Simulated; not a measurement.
# U2B4Os6, PBE +U: a self-consistent calculation at fixed positions

Program: an electronic-structure code (development build), plane waves with its own PAW datasets. The cell matches entry 1510805 of the Crystallography Open Database, at 1.020 times its volume per atom.

## Input

Lengths are in Å, energies in eV and positions fractional. Keys for the starting density, mixing and convergence are left out.

```yaml
crystal:
  lattice:
    - [2.77949729, 4.81423224, 0.0]
    - [-2.77949729, 4.81423224, 2.99539524]
    - [5.55899459, 0.0, 2.99539524]
  atoms:
    - { symbol: U, position: [0.0, 0.0, 0.0] }
    - { symbol: U, position: [0.5, 0.5, 0.5] }
    - { symbol: B, position: [0.0, 0.6667, 0.3333] }
    - { symbol: B, position: [0.5, 0.1667, 0.8333] }
    - { symbol: B, position: [0.49995, 0.83335, 0.16665] }
    - { symbol: B, position: [0.99995, 0.33335, 0.66665] }
    - { symbol: Os, position: [0.0, 0.0, 0.5] }
    - { symbol: Os, position: [0.5, 0.5, 0.0] }
    - { symbol: Os, position: [0.25, 0.25, 0.25] }
    - { symbol: Os, position: [0.75, 0.75, 0.75] }
    - { symbol: Os, position: [0.0, 0.5, 0.0] }
    - { symbol: Os, position: [0.5, 0.0, 0.5] }
kpoints:
  mp_grid: { grid: [5, 4, 4], shift: [0.0, 0.0, 0.0] }
magnetization:
  spin_polarized: true
scf:
  occupations: { method: fermi_dirac, width: 0.0631 }
hamiltonian:
  pseudopotentials: { kind: paw }
  xc: pbe
  hubbard:
    projectors: all-electron-ortho-atomic
    sites: [{ species: Os, l: d, u_eff: 3.77 }]
basis:
  ecutwfc: 420
```

## Result

- Free energy: -97092.3877 eV per cell, -8091.0323 eV per atom (its zero depends on the PAW datasets)
- Energy extrapolated to zero smearing: -97092.3408 eV per cell
- Valence electrons: 136
- k-points at the start of the run: 42
- Spin: collinear
- Total spin moment of the cell: about 2.6 μB

Electrons near each atom are the smooth valence density's integral over a sphere (radii in Å: U 1.40, B 1.15, Os 1.40). The spheres may overlap, only waves up to 11 Å⁻¹ are summed, and the values aren't ionic charges. The spin moments are the program's own, from other spheres that don't overlap.

| Atom | Electrons | Spin moment, μB |
|---|---|---|
| U 1 | 10.95 | 1.52 |
| U 2 | 10.95 | 1.52 |
| B 3 | 3.33 | 0.00 |
| B 4 | 3.33 | 0.00 |
| B 5 | 3.33 | 0.00 |
| B 6 | 3.33 | 0.00 |
| Os 7 | 15.30 | -0.13 |
| Os 8 | 15.30 | -0.13 |
| Os 9 | 15.30 | -0.13 |
| Os 10 | 15.30 | -0.13 |
| Os 11 | 15.30 | -0.13 |
| Os 12 | 15.30 | -0.13 |

Long-wave Fourier components of the smooth valence density, as the integral over the cell of the density times exp(-iG·r), in electrons:

| h k l | d, Å | Re | Im |
|---|---|---|---|
| 1 1 0 | 4.814 | -10.9 | 0.00 |
| 0 1 -1 | 4.814 | -10.9 | 0.00 |
| 1 0 1 | 4.814 | -10.9 | 0.00 |
| 0 1 1 | 2.995 | -38.4 | 0.00 |
| 1 2 -1 | 2.780 | -2.84 | 0.00 |
| 2 1 1 | 2.780 | -2.85 | 0.00 |
| 1 -1 2 | 2.780 | -2.84 | 0.00 |
| 1 0 -1 | 2.543 | 20.6 | 0.00 |
| 1 2 1 | 2.543 | 20.6 | 0.00 |
| 0 0 2 | 2.543 | 20.6 | 0.00 |
| 0 2 0 | 2.543 | 20.6 | 0.00 |
| 1 1 2 | 2.543 | 20.6 | 0.00 |
| 1 -1 0 | 2.543 | 20.6 | 0.00 |
| 2 2 0 | 2.407 | 46.7 | 0.00 |

This state isn't known to be the ground state. An open f shell has many self-consistent states, and a run often ends in a higher one.
